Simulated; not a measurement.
# La4In2Ge4, HSE06: a self-consistent calculation at fixed positions

Program: an electronic-structure code (development build), plane waves with its own PAW datasets. The cell is a known structure type with other elements put in, at an estimated volume. It was generated, and needn't be a real material.

## Input

Lengths are in Å, energies in eV and positions fractional. Keys for the starting density, mixing and convergence are left out.

```yaml
crystal:
  lattice:
    - [7.638513, 0.0, 0.0]
    - [0.0, 7.638513, 0.0]
    - [0.0, 0.0, 4.365074]
  atoms:
    - { symbol: La, position: [0.17813, 0.67813, 0.5] }
    - { symbol: La, position: [0.32187, 0.17813, 0.5] }
    - { symbol: La, position: [0.82187, 0.32187, 0.5] }
    - { symbol: La, position: [0.67813, 0.82187, 0.5] }
    - { symbol: In, position: [0.0, 0.0, 0.0] }
    - { symbol: In, position: [0.5, 0.5, 0.0] }
    - { symbol: Ge, position: [0.37847, 0.87847, 0.0] }
    - { symbol: Ge, position: [0.12153, 0.37847, 0.0] }
    - { symbol: Ge, position: [0.62153, 0.12153, 0.0] }
    - { symbol: Ge, position: [0.87847, 0.62153, 0.0] }
kpoints:
  mp_grid: { grid: [1, 1, 3], shift: [0, 0, 0] }
magnetization:
  spin_polarized: false
scf:
  occupations: { method: fermi_dirac }
hamiltonian:
  pseudopotentials: { kind: paw }
  xc: hse06
basis:
  ecutwfc: 420
```

## Result

The hybrid ran on the mesh above. Its free energy and density were then corrected to a 3×3×4 mesh, by adding the change that a PBE run showed between the two meshes.

- Free energy: -53413.6138 eV per cell, -5341.3614 eV per atom (its zero depends on the PAW datasets)
- Valence electrons: 126
- k-points at the start of the run: 2
- Spin: not polarised

Electrons near each atom are the smooth valence density's integral over a sphere (radii in Å: La 1.40, In 1.40, Ge 1.40). The spheres may overlap, only waves up to 11 Å⁻¹ are summed, and the values aren't ionic charges.

| Atom | Electrons |
|---|---|
| La 1 | 8.22 |
| La 2 | 8.22 |
| La 3 | 8.22 |
| La 4 | 8.22 |
| In 5 | 11.44 |
| In 6 | 11.44 |
| Ge 7 | 13.03 |
| Ge 8 | 13.03 |
| Ge 9 | 13.03 |
| Ge 10 | 13.03 |

Long-wave Fourier components of the smooth valence density, as its integral over the cell times exp(-iG·r), in electrons:

| h k l | d, Å | Re | Im |
|---|---|---|---|
| 1 1 0 | 5.401 | -10.1 | 0.00 |
| 1 -1 0 | 5.401 | -10.1 | 0.00 |
| 0 0 1 | 4.365 | 39.6 | 0.00 |
| 0 2 0 | 3.819 | 6.17 | 0.00 |
| 2 0 0 | 3.819 | 6.17 | 0.00 |
| 1 2 0 | 3.416 | 15.3 | 0.00 |
| 1 -2 0 | 3.416 | -15.3 | 0.00 |
| 2 1 0 | 3.416 | -15.3 | 0.00 |
| 2 -1 0 | 3.416 | 15.3 | 0.00 |
| 1 1 1 | 3.395 | -1.24 | 0.00 |
| 1 1 -1 | 3.395 | -1.24 | 0.00 |
| 1 -1 1 | 3.395 | -1.24 | 0.00 |
| 1 -1 -1 | 3.395 | -1.24 | 0.00 |
| 0 2 1 | 2.874 | 25.1 | 0.00 |

This state isn't known to be the ground state.
